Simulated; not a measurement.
# Sb4Cu4Nd2, r2SCAN +U: a self-consistent calculation at fixed positions

Program: an electronic-structure code (development build), plane waves with its own PAW datasets. The cell is a known structure type with other elements put in, at an estimated volume. It was generated, and needn't be a real material.

## Input

Lengths are in Å, energies in eV and positions fractional. Keys for the starting density, mixing and convergence are left out.

```yaml
crystal:
  lattice:
    - [4.455769, 0.0, 0.0]
    - [0.0, 4.455769, 0.0]
    - [0.0, 0.0, 10.489624]
  atoms:
    - { symbol: Sb, position: [0.0, 0.5, 0.8785] }
    - { symbol: Sb, position: [0.5, 0.0, 0.1215] }
    - { symbol: Cu, position: [0.0, 0.5, 0.6303] }
    - { symbol: Cu, position: [0.5, 0.0, 0.3697] }
    - { symbol: Nd, position: [0.0, 0.5, 0.239] }
    - { symbol: Nd, position: [0.5, 0.0, 0.761] }
    - { symbol: Sb, position: [0.0, 0.0, 0.5] }
    - { symbol: Sb, position: [0.5, 0.5, 0.5] }
    - { symbol: Cu, position: [0.0, 0.0, 0.0] }
    - { symbol: Cu, position: [0.5, 0.5, 0.0] }
kpoints:
  mp_grid: { grid: [4, 4, 2], shift: [0.5, 0.5, 0.5] }
magnetization:
  spin_polarized: false
scf:
  occupations: { method: fermi_dirac }
hamiltonian:
  pseudopotentials: { kind: paw }
  xc: r2scan
  hubbard:
    projectors: atomic
    sites:
      - { species: Cu, l: d, u_eff: 1.13 }
      - { species: Nd, l: f, u_eff: 3.04 }
basis:
  ecutwfc: 500
```

## Result

- Free energy: -67208.6677 eV per cell, -6720.8668 eV per atom (its zero depends on the PAW datasets)
- Energy extrapolated to zero smearing: -67208.5550 eV per cell
- Valence electrons: 164
- k-points at the start of the run: 16 (the crystal's symmetry wasn't imposed)
- Spin: not polarised

Electrons near each atom are the smooth valence density's integral over a sphere (radii in Å: Sb 1.40, Cu 1.40, Nd 1.40). The spheres may overlap, only waves up to 11 Å⁻¹ are summed, and the values aren't ionic charges.

| Atom | Electrons |
|---|---|
| Sb 1 | 13.38 |
| Sb 2 | 13.38 |
| Cu 3 | 18.76 |
| Cu 4 | 18.76 |
| Nd 5 | 11.50 |
| Nd 6 | 11.50 |
| Sb 7 | 13.30 |
| Sb 8 | 13.30 |
| Cu 9 | 18.74 |
| Cu 10 | 18.74 |

Eigenvalues of the Hubbard occupation matrices (for one spin):

- Cu 3 3d: 0.99 0.99 0.99 0.99 0.99
- Cu 4 3d: 0.99 0.99 0.99 0.99 0.99
- Nd 5 4f: 0.00 0.01 0.01 0.01 0.01 0.78 0.98
- Nd 6 4f: 0.00 0.01 0.01 0.01 0.01 0.78 0.98
- Cu 9 3d: 0.98 0.99 0.99 0.99 0.99
- Cu 10 3d: 0.98 0.99 0.99 0.99 0.99

Long-wave Fourier components of the smooth valence density, as its integral over the cell times exp(-iG·r), in electrons:

| h k l | d, Å | Re | Im |
|---|---|---|---|
| 0 0 1 | 10.490 | 5.67 | 0.00 |
| 0 0 2 | 5.245 | 37.1 | 0.00 |
| 0 1 1 | 4.101 | 0.00 | -21.3 |
| 0 1 -1 | 4.101 | 0.00 | 21.3 |
| 1 0 1 | 4.101 | 0.00 | 21.3 |
| 1 0 -1 | 4.101 | 0.00 | -21.3 |
| 0 0 3 | 3.497 | 18.7 | 0.00 |
| 0 1 2 | 3.396 | 0.00 | 13.2 |
| 0 1 -2 | 3.396 | 0.00 | -13.2 |
| 1 0 2 | 3.396 | 0.00 | -13.2 |
| 1 0 -2 | 3.396 | 0.00 | 13.2 |
| 1 1 0 | 3.151 | -13.8 | -0.01 |
| 1 -1 0 | 3.151 | -13.8 | -0.01 |
| 1 1 1 | 3.018 | 17.6 | -0.01 |

This state isn't known to be the ground state.
